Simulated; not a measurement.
# Ni2Ti2Sb2, a composed functional: a self-consistent calculation at fixed positions

Program: an electronic-structure code (development build), plane waves with its own PAW datasets. The cell is a slab in vacuum. It was generated, and needn't be a real material.

## Input

Lengths are in Å, energies in eV and positions fractional. Keys for the starting density, mixing and convergence are left out.

```yaml
crystal:
  lattice:
    - [4.125573, 0.0, 0.0]
    - [-2.086757, 3.636675, 0.0]
    - [0.0, 0.0, 22.09924528]
  atoms:
    - { symbol: Ni, position: [0.182365, 0.843214, 0.41557408] }
    - { symbol: Ni, position: [0.490144, 0.459545, 0.57050855] }
    - { symbol: Ti, position: [0.824559, 0.159597, 0.38462852] }
    - { symbol: Ti, position: [0.156848, 0.792726, 0.53367285] }
    - { symbol: Sb, position: [0.480213, 0.462516, 0.45490269] }
    - { symbol: Sb, position: [0.840662, 0.183726, 0.61537148] }
kpoints:
  mp_grid: { grid: [5, 5, 1], shift: [0.0, 0.5, 0.0] }
magnetization:
  spin_polarized: false
scf:
  occupations: { method: fermi_dirac }
  lower_state_search: "off"
hamiltonian:
  pseudopotentials: { kind: paw }
  xc: { exchange: r2scan, correlation: pbesol }
efield:
  axis: 3
  dipole_correction: true
basis:
  ecutwfc: 500
```

## Result

- Free energy: -29732.5746 eV per cell, -4955.4291 eV per atom (its zero depends on the PAW datasets)
- Energy extrapolated to zero smearing: -29732.4956 eV per cell
- Valence electrons: 90
- k-points at the start of the run: 13
- Spin: not polarised

Electrons near each atom are the smooth valence density's integral over a sphere (radii in Å: Ni 1.38, Ti 1.40, Sb 1.40). The spheres may overlap, only waves up to 11 Å⁻¹ are summed, and the values aren't ionic charges.

| Atom | Electrons |
|---|---|
| Ni 1 | 18.08 |
| Ni 2 | 18.00 |
| Ti 3 | 10.77 |
| Ti 4 | 10.87 |
| Sb 5 | 13.47 |
| Sb 6 | 13.19 |

Long-wave Fourier components of the smooth valence density, as its integral over the cell times exp(-iG·r), in electrons:

| h k l | d, Å | Re | Im |
|---|---|---|---|
| 0 0 1 | 22.099 | -77.4 | -1.04 |
| 0 0 2 | 11.050 | 45.3 | 1.85 |
| 0 0 3 | 7.366 | -7.54 | -2.05 |
| 0 0 4 | 5.525 | -21.9 | 1.16 |
| 0 0 5 | 4.420 | 35.4 | 0.94 |
| 0 0 6 | 3.683 | -33.7 | -3.68 |
| 0 1 0 | 3.637 | -5.33 | -1.98 |
| 1 -1 0 | 3.599 | 1.55 | -7.26 |
| 0 1 1 | 3.588 | 14.0 | -7.82 |
| 0 1 -1 | 3.588 | -0.39 | 6.56 |
| 1 0 0 | 3.578 | -5.02 | -6.75 |
| 1 -1 1 | 3.552 | -8.60 | 14.1 |
| 1 -1 -1 | 3.552 | 1.83 | 3.64 |
| 1 0 1 | 3.532 | 0.11 | 4.07 |

This state isn't known to be the ground state.
